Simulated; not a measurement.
# Sc3Ag3Sn3, a composed functional: a self-consistent calculation at fixed positions

Program: an electronic-structure code (development build), plane waves with its own PAW datasets. The cell is disordered. It was generated, and needn't be a real material.

## Input

Lengths are in Å, energies in eV and positions fractional. Keys for the starting density, mixing and convergence are left out.

```yaml
crystal:
  lattice:
    - [7.413393, 1.418487, -0.02808]
    - [-0.999002, 4.155886, -0.208725]
    - [0.157623, 0.26977, 5.966176]
  atoms:
    - { symbol: Sc, position: [0.141514, 0.725606, 0.973972] }
    - { symbol: Sc, position: [0.26593, 0.21986, 0.654601] }
    - { symbol: Sc, position: [0.897365, 0.817446, 0.593054] }
    - { symbol: Ag, position: [0.019581, 0.319076, 0.317092] }
    - { symbol: Ag, position: [0.604951, 0.149809, 0.428112] }
    - { symbol: Ag, position: [0.398598, 0.624339, 0.307837] }
    - { symbol: Sn, position: [0.483892, 0.069197, 0.010884] }
    - { symbol: Sn, position: [0.825376, 0.228494, 0.955394] }
    - { symbol: Sn, position: [0.574274, 0.571359, 0.773315] }
kpoints:
  mp_grid: { grid: [3, 4, 3], shift: [0.5, 0.0, 0.0] }
magnetization:
  spin_polarized: false
scf:
  occupations: { method: fermi_dirac }
  lower_state_search: "off"
hamiltonian:
  pseudopotentials: { kind: paw }
  xc: { exchange: pbe, correlation: lda }
basis:
  ecutwfc: 420
```

## Result

- Free energy: -47644.9066 eV per cell, -5293.8785 eV per atom (its zero depends on the PAW datasets)
- Energy extrapolated to zero smearing: -47644.7710 eV per cell
- Valence electrons: 132
- k-points at the start of the run: 19
- Spin: not polarised

Electrons near each atom are the smooth valence density's integral over a sphere (radii in Å: Sc 1.40, Ag 1.40, Sn 1.40). The spheres may overlap, only waves up to 11 Å⁻¹ are summed, and the values aren't ionic charges.

| Atom | Electrons |
|---|---|
| Sc 1 | 9.59 |
| Sc 2 | 9.67 |
| Sc 3 | 9.62 |
| Ag 4 | 18.23 |
| Ag 5 | 18.25 |
| Ag 6 | 18.22 |
| Sn 7 | 12.71 |
| Sn 8 | 12.53 |
| Sn 9 | 12.67 |

Long-wave Fourier components of the smooth valence density, as the integral over the cell of the density times exp(-iG·r), in electrons:

| h k l | d, Å | Re | Im |
|---|---|---|---|
| 1 0 0 | 7.536 | -15.6 | 2.22 |
| 0 0 1 | 5.971 | -6.98 | -10.1 |
| 1 0 1 | 4.751 | -6.81 | -2.13 |
| 1 0 -1 | 4.613 | 10.7 | -1.02 |
| 0 1 0 | 4.274 | -3.25 | -18.3 |
| 1 -1 0 | 3.794 | -15.5 | 15.1 |
| 2 0 0 | 3.768 | 24.7 | -0.28 |
| 1 1 0 | 3.646 | 8.82 | 4.46 |
| 0 1 -1 | 3.492 | 10.7 | 0.05 |
| 0 1 1 | 3.460 | -5.29 | 10.4 |
| 1 -1 1 | 3.237 | 9.89 | 16.5 |
| 2 0 1 | 3.231 | 0.24 | -14.9 |
| 1 -1 -1 | 3.169 | -39.0 | -27.8 |
| 2 0 -1 | 3.144 | -9.14 | 21.4 |

This state isn't known to be the ground state.
